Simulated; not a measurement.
# ReSb3, HSE06: a self-consistent calculation at fixed positions

Program: an electronic-structure code (development build), plane waves with its own PAW datasets. The cell is a known structure type with other elements put in, then strained and with its atoms displaced. It was generated, and needn't be a real material.

## Input

Lengths are in Å, energies in eV and positions fractional. Keys for the starting density, mixing and convergence are left out.

```yaml
crystal:
  lattice:
    - [5.253081, -0.106659, 0.127855]
    - [-0.106659, 5.249727, 0.018595]
    - [0.127855, 0.018595, 5.338943]
  atoms:
    - { symbol: Re, position: [0.968952, 0.99524, 0.001801] }
    - { symbol: Sb, position: [0.487303, 0.990645, 0.006879] }
    - { symbol: Sb, position: [0.008263, 0.49319, 0.982747] }
    - { symbol: Sb, position: [0.016971, 0.034639, 0.502897] }
kpoints:
  mp_grid: { grid: [2, 2, 2], shift: [0, 0, 0] }
magnetization:
  spin_polarized: false
scf:
  occupations: { method: fermi_dirac }
hamiltonian:
  pseudopotentials: { kind: paw }
  xc: hse06
basis:
  ecutwfc: 420
```

## Result

The hybrid ran on the mesh above. Its free energy and density were then corrected to a 4×4×4 mesh, by adding the change that a PBE run showed between the two meshes.

- Free energy: -30331.6814 eV per cell, -7582.9204 eV per atom (its zero depends on the PAW datasets)
- Valence electrons: 60
- k-points at the start of the run: 8
- Spin: not polarised

Electrons near each atom are the smooth valence density's integral over a sphere (radii in Å: Re 1.40, Sb 1.40). The spheres may overlap, only waves up to 11 Å⁻¹ are summed, and the values aren't ionic charges.

| Atom | Electrons |
|---|---|
| Re 1 | 13.72 |
| Sb 2 | 13.06 |
| Sb 3 | 13.04 |
| Sb 4 | 13.00 |

Long-wave Fourier components of the smooth valence density, as its integral over the cell times exp(-iG·r), in electrons:

| h k l | d, Å | Re | Im |
|---|---|---|---|
| 0 0 1 | 5.334 | 24.4 | 0.87 |
| 0 1 0 | 5.246 | 24.1 | -2.07 |
| 1 0 0 | 5.245 | 24.1 | -0.54 |
| 1 0 1 | 3.834 | -0.31 | 3.44 |
| 1 -1 0 | 3.788 | -0.36 | 3.62 |
| 0 1 1 | 3.756 | 0.14 | 1.21 |
| 0 1 -1 | 3.725 | -0.10 | 4.20 |
| 1 0 -1 | 3.652 | -0.53 | 0.09 |
| 1 1 0 | 3.636 | -1.00 | -2.32 |
| 1 -1 1 | 3.131 | -18.9 | 0.60 |
| 1 1 1 | 3.061 | -18.1 | 3.10 |
| 1 -1 -1 | 3.047 | -18.3 | 1.59 |
| 1 1 -1 | 2.950 | -17.7 | 4.00 |
| 0 0 2 | 2.667 | 30.7 | 0.63 |

This state isn't known to be the ground state.
